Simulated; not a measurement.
# Cr2F4, PBE +U: a self-consistent calculation at fixed positions

Program: an electronic-structure code (development build), plane waves with its own PAW datasets. The cell is a known structure type with other elements put in, at an estimated volume. It was generated, and needn't be a real material.

## Input

Lengths are in Å, energies in eV and positions fractional. Keys for the starting density, mixing and convergence are left out.

```yaml
crystal:
  lattice:
    - [4.78309387, 0.0, 0.0]
    - [0.0, 4.78309387, 0.0]
    - [0.0, 0.0, 3.14417477]
  atoms:
    - { symbol: Cr, position: [0.0, 0.0, 0.0], spin: 3.0 }
    - { symbol: Cr, position: [0.5, 0.5, 0.5], spin: 3.0 }
    - { symbol: F, position: [0.304, 0.304, 0.0] }
    - { symbol: F, position: [0.696, 0.696, 0.0] }
    - { symbol: F, position: [0.804, 0.196, 0.5] }
    - { symbol: F, position: [0.196, 0.804, 0.5] }
kpoints:
  mp_grid: { grid: [4, 4, 6], shift: [0.5, 0.5, 0.5] }
magnetization:
  spin_polarized: true
scf:
  occupations: { method: gaussian, width: 0.0339 }
hamiltonian:
  pseudopotentials: { kind: paw }
  xc: pbe
  hubbard:
    sites: [{ species: Cr, l: d, u_eff: 5.76 }]
    projectors: all-electron-ortho-atomic
basis:
  ecutwfc: 420
```

## Result

- Free energy: -9987.2850 eV per cell, -1664.5475 eV per atom (its zero depends on the PAW datasets)
- Energy extrapolated to zero smearing: -9987.2850 eV per cell
- Valence electrons: 56
- k-points at the start of the run: 9
- Spin: collinear
- Total spin moment of the cell: about 8.0 μB

Electrons near each atom are the smooth valence density's integral over a sphere (radii in Å: Cr 1.40, F 0.96). The spheres may overlap, only waves up to 11 Å⁻¹ are summed, and the values aren't ionic charges. The spin moments are the program's own, from other spheres that don't overlap.

| Atom | Electrons | Spin moment, μB |
|---|---|---|
| Cr 1 | 13.38 | 3.21 |
| Cr 2 | 13.38 | 3.21 |
| F 3 | 6.79 | 0.04 |
| F 4 | 6.79 | 0.04 |
| F 5 | 6.79 | 0.04 |
| F 6 | 6.79 | 0.04 |

Long-wave Fourier components of the smooth valence density, as the integral over the cell of the density times exp(-iG·r), in electrons:

| h k l | d, Å | Re | Im |
|---|---|---|---|
| 1 1 0 | 3.382 | 22.5 | 0.00 |
| 1 -1 0 | 3.382 | 22.5 | 0.00 |
| 0 1 1 | 2.627 | 10.3 | 0.00 |
| 0 1 -1 | 2.627 | 10.3 | 0.00 |
| 1 0 1 | 2.627 | 10.3 | 0.00 |
| 1 0 -1 | 2.627 | 10.3 | 0.00 |
| 0 2 0 | 2.392 | 1.28 | 0.00 |
| 2 0 0 | 2.392 | 1.28 | 0.00 |
| 1 1 1 | 2.303 | -16.3 | 0.00 |
| 1 1 -1 | 2.303 | -16.3 | 0.00 |
| 1 -1 1 | 2.303 | 16.3 | 0.00 |
| 1 -1 -1 | 2.303 | 16.3 | 0.00 |
| 1 2 0 | 2.139 | 10.4 | 0.00 |
| 1 -2 0 | 2.139 | -10.4 | 0.00 |

This state isn't known to be the ground state.
